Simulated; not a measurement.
# Cu4Se9, BLYP: a self-consistent calculation at fixed positions

Program: an electronic-structure code (development build), plane waves with its own PAW datasets. The system is an isolated atom, molecule or cluster in a periodic box.

## Input

Lengths are in Å, energies in eV and positions fractional. Keys for the starting density, mixing and convergence are left out.

```yaml
crystal:
  lattice:
    - [16.508811, 0.0, 0.0]
    - [0.0, 16.508811, 0.0]
    - [0.0, 0.0, 16.508811]
  atoms:
    - { symbol: Cu, position: [0.5, 0.5, 0.5] }
    - { symbol: Se, position: [0.499547921, 0.375793816, 0.465134308] }
    - { symbol: Se, position: [0.612567677, 0.566880253, 0.465134308] }
    - { symbol: Se, position: [0.386528165, 0.566880253, 0.465134308] }
    - { symbol: Cu, position: [0.273960488, 0.5, 0.5] }
    - { symbol: Se, position: [0.273508409, 0.375793816, 0.465134308] }
    - { symbol: Cu, position: [0.726039512, 0.5, 0.5] }
    - { symbol: Se, position: [0.725587433, 0.375793816, 0.465134308] }
    - { symbol: Cu, position: [0.5, 0.412100239, 0.323910646] }
    - { symbol: Se, position: [0.499547921, 0.536306423, 0.289044954] }
    - { symbol: Se, position: [0.386528165, 0.345219986, 0.289044954] }
    - { symbol: Se, position: [0.612567677, 0.345219986, 0.289044954] }
    - { symbol: Se, position: [0.499547921, 0.536306423, 0.641223662] }
kpoints:
  mp_grid: { grid: [1, 1, 1], shift: [0.0, 0.0, 0.0] }
magnetization:
  spin_polarized: false
scf:
  occupations: { method: gaussian, width: 0.0172 }
  lower_state_search: "off"
hamiltonian:
  pseudopotentials: { kind: paw }
  xc: blyp
basis:
  ecutwfc: 420
```

## Result

- Free energy: -75848.9776 eV per cell, -5834.5367 eV per atom (its zero depends on the PAW datasets)
- Energy extrapolated to zero smearing: -75848.9725 eV per cell
- Valence electrons: 220
- k-points at the start of the run: 1
- Spin: not polarised

Electrons near each atom are the smooth valence density's integral over a sphere (radii in Å: Cu 1.40, Se 1.40). The spheres may overlap, only waves up to 11 Å⁻¹ are summed, and the values aren't ionic charges.

| Atom | Electrons |
|---|---|
| Cu 1 | 19.13 |
| Se 2 | 14.93 |
| Se 3 | 14.94 |
| Se 4 | 14.94 |
| Cu 5 | 18.61 |
| Se 6 | 14.85 |
| Cu 7 | 18.59 |
| Se 8 | 14.85 |
| Cu 9 | 19.09 |
| Se 10 | 14.84 |
| Se 11 | 14.69 |
| Se 12 | 14.70 |
| Se 13 | 14.64 |

Long-wave Fourier components of the smooth valence density, as its integral over the cell times exp(-iG·r), in electrons:

| h k l | d, Å | Re | Im |
|---|---|---|---|
| 0 0 1 | 16.509 | -163 | -67.5 |
| 0 1 0 | 16.509 | -183 | -49.3 |
| 1 0 0 | 16.509 | -143 | -0.29 |
| 0 1 1 | 11.674 | 103 | 74.6 |
| 0 1 -1 | 11.674 | 177 | -20.2 |
| 1 0 1 | 11.674 | 94.3 | 52.0 |
| 1 0 -1 | 11.674 | 94.6 | -51.7 |
| 1 1 0 | 11.674 | 119 | 26.9 |
| 1 -1 0 | 11.674 | 119 | -26.5 |
| 1 1 1 | 9.531 | -53.9 | -47.6 |
| 1 1 -1 | 9.531 | -109 | 26.6 |
| 1 -1 1 | 9.531 | -109 | -27.0 |
| 1 -1 -1 | 9.531 | -54.1 | 47.4 |
| 0 0 2 | 8.254 | 68.8 | 53.0 |

This state isn't known to be the ground state.
